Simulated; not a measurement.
# Bi4Sc, PBE with spin-orbit coupling: a self-consistent calculation at fixed positions

Program: an electronic-structure code (development build), plane waves with its own PAW datasets. The cell is a known structure type with other elements put in, at an estimated volume. It was generated, and needn't be a real material.

## Input

Lengths are in Å, energies in eV and positions fractional. Keys for the starting density, mixing and convergence are left out.

```yaml
crystal:
  lattice:
    - [0.0, 0.0, 4.706626]
    - [3.802457, -3.802457, 2.353313]
    - [3.802457, 3.802457, -2.353313]
  atoms:
    - { symbol: Bi, position: [0.4, 0.8, 0.6] }
    - { symbol: Bi, position: [0.2, 0.4, 0.8] }
    - { symbol: Bi, position: [0.6, 0.2, 0.4] }
    - { symbol: Bi, position: [0.8, 0.6, 0.2] }
    - { symbol: Sc, position: [0.0, 0.0, 0.0] }
kpoints:
  mp_grid: { grid: [5, 4, 4], shift: [0.5, 0.5, 0.5] }
magnetization:
  noncollinear: true
  spin_orbit: true
scf:
  occupations: { method: fermi_dirac }
hamiltonian:
  pseudopotentials: { kind: paw_fr }
  xc: pbe
basis:
  ecutwfc: 420
```

## Result

- Free energy: -51889.6118 eV per cell, -10377.9224 eV per atom (its zero depends on the PAW datasets)
- Energy extrapolated to zero smearing: -51889.5505 eV per cell
- Valence electrons: 71
- k-points at the start of the run: 40
- Spin: spinor wavefunctions, with every site's spin moment under 0.01 μB

Electrons near each atom are the smooth valence density's integral over a sphere (radii in Å: Bi 1.40, Sc 1.40). The spheres may overlap, only waves up to 11 Å⁻¹ are summed, and the values aren't ionic charges.

| Atom | Electrons |
|---|---|
| Bi 1 | 12.90 |
| Bi 2 | 12.90 |
| Bi 3 | 12.90 |
| Bi 4 | 12.90 |
| Sc 5 | 9.37 |

Long-wave Fourier components of the smooth valence density, as its integral over the cell times exp(-iG·r), in electrons:

| h k l | d, Å | Re | Im |
|---|---|---|---|
| 0 0 1 | 5.378 | -3.09 | 0.00 |
| 0 1 0 | 5.378 | -3.09 | 0.00 |
| 1 0 0 | 4.002 | -2.48 | 0.00 |
| 1 0 -1 | 4.002 | -2.48 | 0.00 |
| 1 1 0 | 4.002 | -2.48 | 0.00 |
| 1 1 -1 | 4.002 | -2.48 | 0.00 |
| 0 1 1 | 3.803 | -2.38 | 0.00 |
| 0 1 -1 | 3.803 | -2.38 | 0.00 |
| 1 0 1 | 2.757 | 34.5 | 0.00 |
| 1 0 -2 | 2.757 | -1.41 | 0.00 |
| 1 1 1 | 2.757 | -1.40 | 0.00 |
| 1 1 -2 | 2.757 | 34.5 | 0.00 |
| 1 2 0 | 2.757 | 34.5 | 0.00 |
| 1 2 -1 | 2.757 | -1.40 | 0.00 |

This state isn't known to be the ground state.
